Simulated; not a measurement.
# PF3, PBE: a self-consistent calculation at fixed positions

Program: an electronic-structure code (development build), plane waves with its own PAW datasets. The system is an isolated atom, molecule or cluster in a periodic box.

## Input

Lengths are in Å, energies in eV and positions fractional. Keys for the starting density, mixing and convergence are left out.

```yaml
crystal:
  lattice:
    - [13.114768, 0.0, 0.0]
    - [0.0, 12.962305, 0.0]
    - [0.0, 0.0, 13.908034]
  atoms:
    - { symbol: P, position: [0.524181116, 0.446406165, 0.499670955] }
    - { symbol: F, position: [0.449587565, 0.462935417, 0.588561072] }
    - { symbol: F, position: [0.43632541, 0.441457493, 0.411438928] }
    - { symbol: F, position: [0.56367459, 0.558542507, 0.485812211] }
kpoints:
  mp_grid: { grid: [1, 1, 1], shift: [0.0, 0.0, 0.0] }
magnetization:
  spin_polarized: false
scf:
  occupations: { method: fermi_dirac }
  lower_state_search: "off"
hamiltonian:
  pseudopotentials: { kind: paw }
  xc: pbe
basis:
  ecutwfc: 420
```

## Result

- Free energy: -3181.7154 eV per cell, -795.4288 eV per atom (its zero depends on the PAW datasets)
- Energy extrapolated to zero smearing: -3181.7154 eV per cell
- Valence electrons: 26
- k-points at the start of the run: 1
- Spin: not polarised

Electrons near each atom are the smooth valence density's integral over a sphere (radii in Å: P 1.39, F 0.96). The spheres may overlap, only waves up to 11 Å⁻¹ are summed, and the values aren't ionic charges.

| Atom | Electrons |
|---|---|
| P 1 | 7.44 |
| F 2 | 6.78 |
| F 3 | 6.72 |
| F 4 | 6.81 |

Long-wave Fourier components of the smooth valence density, as its integral over the cell times exp(-iG·r), in electrons:

| h k l | d, Å | Re | Im |
|---|---|---|---|
| 0 0 1 | 13.908 | -23.3 | -0.66 |
| 1 0 0 | 13.115 | -23.9 | -1.52 |
| 0 1 0 | 12.962 | -24.0 | -3.12 |
| 1 0 1 | 9.542 | 21.4 | 1.28 |
| 1 0 -1 | 9.542 | 21.5 | 0.30 |
| 0 1 1 | 9.482 | 21.2 | 2.87 |
| 0 1 -1 | 9.482 | 21.8 | 1.96 |
| 1 1 0 | 9.219 | 19.9 | 4.42 |
| 1 -1 0 | 9.219 | 24.2 | -1.39 |
| 1 1 1 | 7.684 | -17.6 | -3.07 |
| 1 1 -1 | 7.684 | -18.0 | -3.11 |
| 1 -1 1 | 7.684 | -21.9 | 0.78 |
| 1 -1 -1 | 7.684 | -21.5 | 2.08 |
| 0 0 2 | 6.954 | 16.3 | 1.25 |

This state isn't known to be the ground state.
